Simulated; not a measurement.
# BaTe7Y3, a composed functional: a self-consistent calculation at fixed positions

Program: an electronic-structure code (development build), plane waves with its own PAW datasets. The system is an isolated atom, molecule or cluster in a periodic box.

## Input

Lengths are in Å, energies in eV and positions fractional. Keys for the starting density, mixing and convergence are left out.

```yaml
crystal:
  lattice:
    - [21.253707, 0.0, 0.0]
    - [0.0, 21.253707, 0.0]
    - [0.0, 0.0, 21.253707]
  atoms:
    - { symbol: Ba, position: [0.5, 0.5, 0.5] }
    - { symbol: Te, position: [0.604662097, 0.37825188, 0.5] }
    - { symbol: Te, position: [0.395337903, 0.573414207, 0.394178019] }
    - { symbol: Te, position: [0.395337903, 0.37825188, 0.5] }
    - { symbol: "Y", position: [0.5, 0.670283453, 0.367503905] }
    - { symbol: Te, position: [0.604662097, 0.573414207, 0.394178019] }
    - { symbol: Te, position: [0.5, 0.725528165, 0.5] }
    - { symbol: "Y", position: [0.5, 0.670283453, 0.632496095] }
    - { symbol: Te, position: [0.604662097, 0.573414207, 0.605821981] }
    - { symbol: Te, position: [0.395337903, 0.573414207, 0.605821981] }
    - { symbol: "Y", position: [0.604662097, 0.323007169, 0.632496095] }
kpoints:
  mp_grid: { grid: [1, 1, 1], shift: [0.0, 0.0, 0.0] }
magnetization:
  spin_polarized: true
scf:
  occupations: { method: fermi_dirac }
hamiltonian:
  pseudopotentials: { kind: paw }
  xc: { exchange: { rpbe: 0.52, slater: 0.48 }, correlation: pbe }
basis:
  ecutwfc: 420
```

## Result

- Free energy: -65360.8252 eV per cell, -5941.8932 eV per atom (its zero depends on the PAW datasets)
- Energy extrapolated to zero smearing: -65360.5880 eV per cell
- Valence electrons: 155
- k-points at the start of the run: 1
- Spin: collinear
- Total spin moment of the cell: about -2.6 μB

Electrons near each atom are the smooth valence density's integral over a sphere (radii in Å: Ba 1.40, Te 1.40, Y 1.40). The spheres may overlap, only waves up to 11 Å⁻¹ are summed, and the values aren't ionic charges. The spin moments are the program's own, from other spheres that don't overlap.

| Atom | Electrons | Spin moment, μB |
|---|---|---|
| Ba 1 | 7.34 | 0.00 |
| Te 2 | 14.01 | -0.09 |
| Te 3 | 13.99 | -0.31 |
| Te 4 | 13.91 | -0.99 |
| Y 5 | 8.74 | 0.01 |
| Te 6 | 13.99 | -0.30 |
| Te 7 | 14.07 | -0.10 |
| Y 8 | 8.74 | 0.01 |
| Te 9 | 14.00 | -0.25 |
| Te 10 | 14.00 | -0.29 |
| Y 11 | 8.66 | 0.35 |

Long-wave Fourier components of the smooth valence density, as its integral over the cell times exp(-iG·r), in electrons:

| h k l | d, Å | Re | Im |
|---|---|---|---|
| 0 0 1 | 21.254 | -129 | 7.63 |
| 0 1 0 | 21.254 | -107 | 31.1 |
| 1 0 0 | 21.254 | -130 | 6.37 |
| 0 1 1 | 15.029 | 95.3 | -25.3 |
| 0 1 -1 | 15.029 | 82.1 | -18.6 |
| 1 0 1 | 15.029 | 104 | -10.2 |
| 1 0 -1 | 15.029 | 113 | 1.66 |
| 1 1 0 | 15.029 | 93.5 | -34.0 |
| 1 -1 0 | 15.029 | 82.4 | 28.4 |
| 1 1 1 | 12.271 | -79.7 | 31.3 |
| 1 1 -1 | 12.271 | -73.5 | 18.1 |
| 1 -1 1 | 12.271 | -62.0 | -22.2 |
| 1 -1 -1 | 12.271 | -76.3 | -19.6 |
| 0 0 2 | 10.627 | 67.4 | -9.83 |

This state isn't known to be the ground state.
